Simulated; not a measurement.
# Os2As4, PBE: a self-consistent calculation at fixed positions

Program: an electronic-structure code (development build), plane waves with its own PAW datasets. The cell is strained, with displaced atoms. It was generated, and needn't be a real material.

## Input

Lengths are in Å, energies in eV and positions fractional. Keys for the starting density, mixing and convergence are left out.

```yaml
crystal:
  lattice:
    - [5.58135, 0.031225, -0.014038]
    - [0.035665, 6.403712, -0.028076]
    - [-0.007775, -0.013614, 2.916689]
  atoms:
    - { symbol: Os, position: [0.998167, 0.993075, 0.996336] }
    - { symbol: Os, position: [0.49704, 0.49668, 0.514867] }
    - { symbol: As, position: [0.165197, 0.369106, 0.989007] }
    - { symbol: As, position: [0.824462, 0.642578, 0.032941] }
    - { symbol: As, position: [0.674907, 0.126189, 0.523097] }
    - { symbol: As, position: [0.346053, 0.870767, 0.520651] }
kpoints:
  mp_grid: { grid: [3, 3, 6], shift: [0.0, 0.0, 0.5] }
magnetization:
  spin_polarized: false
scf:
  occupations: { method: fermi_dirac }
  lower_state_search: "off"
hamiltonian:
  pseudopotentials: { kind: paw }
  xc: pbe
basis:
  ecutwfc: 420
```

## Result

- Free energy: -42194.4467 eV per cell, -7032.4078 eV per atom (its zero depends on the PAW datasets)
- Energy extrapolated to zero smearing: -42194.4381 eV per cell
- Valence electrons: 92
- k-points at the start of the run: 27
- Spin: not polarised

Electrons near each atom are the smooth valence density's integral over a sphere (radii in Å: Os 1.40, As 1.40). The spheres may overlap, only waves up to 11 Å⁻¹ are summed, and the values aren't ionic charges.

| Atom | Electrons |
|---|---|
| Os 1 | 15.07 |
| Os 2 | 15.04 |
| As 3 | 14.23 |
| As 4 | 14.28 |
| As 5 | 14.34 |
| As 6 | 14.26 |

Long-wave Fourier components of the smooth valence density, as the integral over the cell of the density times exp(-iG·r), in electrons:

| h k l | d, Å | Re | Im |
|---|---|---|---|
| 0 1 0 | 6.403 | 1.11 | 1.14 |
| 1 0 0 | 5.581 | -0.81 | 1.19 |
| 1 1 0 | 4.231 | 6.62 | 0.89 |
| 1 -1 0 | 4.184 | 8.83 | 1.93 |
| 0 2 0 | 3.202 | 15.5 | 1.45 |
| 0 0 1 | 2.917 | -0.01 | 2.40 |
| 1 2 0 | 2.791 | 31.7 | -1.05 |
| 2 0 0 | 2.791 | -2.53 | 1.06 |
| 1 -2 0 | 2.764 | -33.4 | -0.95 |
| 0 1 -1 | 2.663 | -10.7 | -1.29 |
| 0 1 1 | 2.645 | -6.73 | 2.62 |
| 1 0 -1 | 2.590 | 31.2 | 2.10 |
| 1 0 1 | 2.579 | 35.0 | -2.52 |
| 2 1 0 | 2.569 | -22.2 | 2.05 |

This state isn't known to be the ground state.
